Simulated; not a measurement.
# BeRu, PBE: a self-consistent calculation at fixed positions

Program: an electronic-structure code (development build), plane waves with its own PAW datasets. The cell is a known structure type with other elements put in, then strained and with its atoms displaced. It was generated, and needn't be a real material.

## Input

Lengths are in Å, energies in eV and positions fractional. Keys for the starting density, mixing and convergence are left out.

```yaml
crystal:
  lattice:
    - [2.746545, 0.040498, -0.014384]
    - [0.040498, 2.775476, 0.058644]
    - [-0.014384, 0.058644, 2.721018]
  atoms:
    - { symbol: Be, position: [0.994212, 0.012529, 0.997841] }
    - { symbol: Ru, position: [0.51696, 0.491528, 0.490722] }
kpoints:
  mp_grid: { grid: [7, 6, 7], shift: [0.5, 0.0, 0.0] }
magnetization:
  spin_polarized: false
scf:
  occupations: { method: fermi_dirac }
  lower_state_search: "off"
hamiltonian:
  pseudopotentials: { kind: paw }
  xc: pbe
basis:
  ecutwfc: 420
```

## Result

- Free energy: -5971.6954 eV per cell, -2985.8477 eV per atom (its zero depends on the PAW datasets)
- Energy extrapolated to zero smearing: -5971.6616 eV per cell
- Valence electrons: 18
- k-points at the start of the run: 148
- Spin: not polarised

Electrons near each atom are the smooth valence density's integral over a sphere (radii in Å: Be 1.31, Ru 1.40). The spheres may overlap, only waves up to 11 Å⁻¹ are summed, and the values aren't ionic charges.

| Atom | Electrons |
|---|---|
| Be 1 | 2.70 |
| Ru 2 | 15.49 |

Long-wave Fourier components of the smooth valence density, as its integral over the cell times exp(-iG·r), in electrons:

| h k l | d, Å | Re | Im |
|---|---|---|---|
| 0 1 0 | 2.773 | -8.41 | -0.53 |
| 1 0 0 | 2.745 | -8.31 | 0.98 |
| 0 0 1 | 2.719 | -8.25 | -0.51 |
| 0 1 1 | 1.984 | 5.69 | 0.62 |
| 1 1 0 | 1.980 | 5.72 | -0.30 |
| 1 0 -1 | 1.943 | 5.42 | -0.89 |
| 1 -1 0 | 1.923 | 5.31 | -0.83 |
| 1 0 1 | 1.921 | 5.36 | -0.25 |
| 0 1 -1 | 1.901 | 5.25 | -0.03 |
| 1 1 1 | 1.618 | -3.84 | -0.02 |
| 1 -1 -1 | 1.599 | -3.65 | 0.79 |
| 1 1 -1 | 1.584 | -3.64 | 0.40 |
| 1 -1 1 | 1.543 | -3.41 | 0.33 |
| 0 2 0 | 1.386 | 2.37 | 0.27 |

This state isn't known to be the ground state.
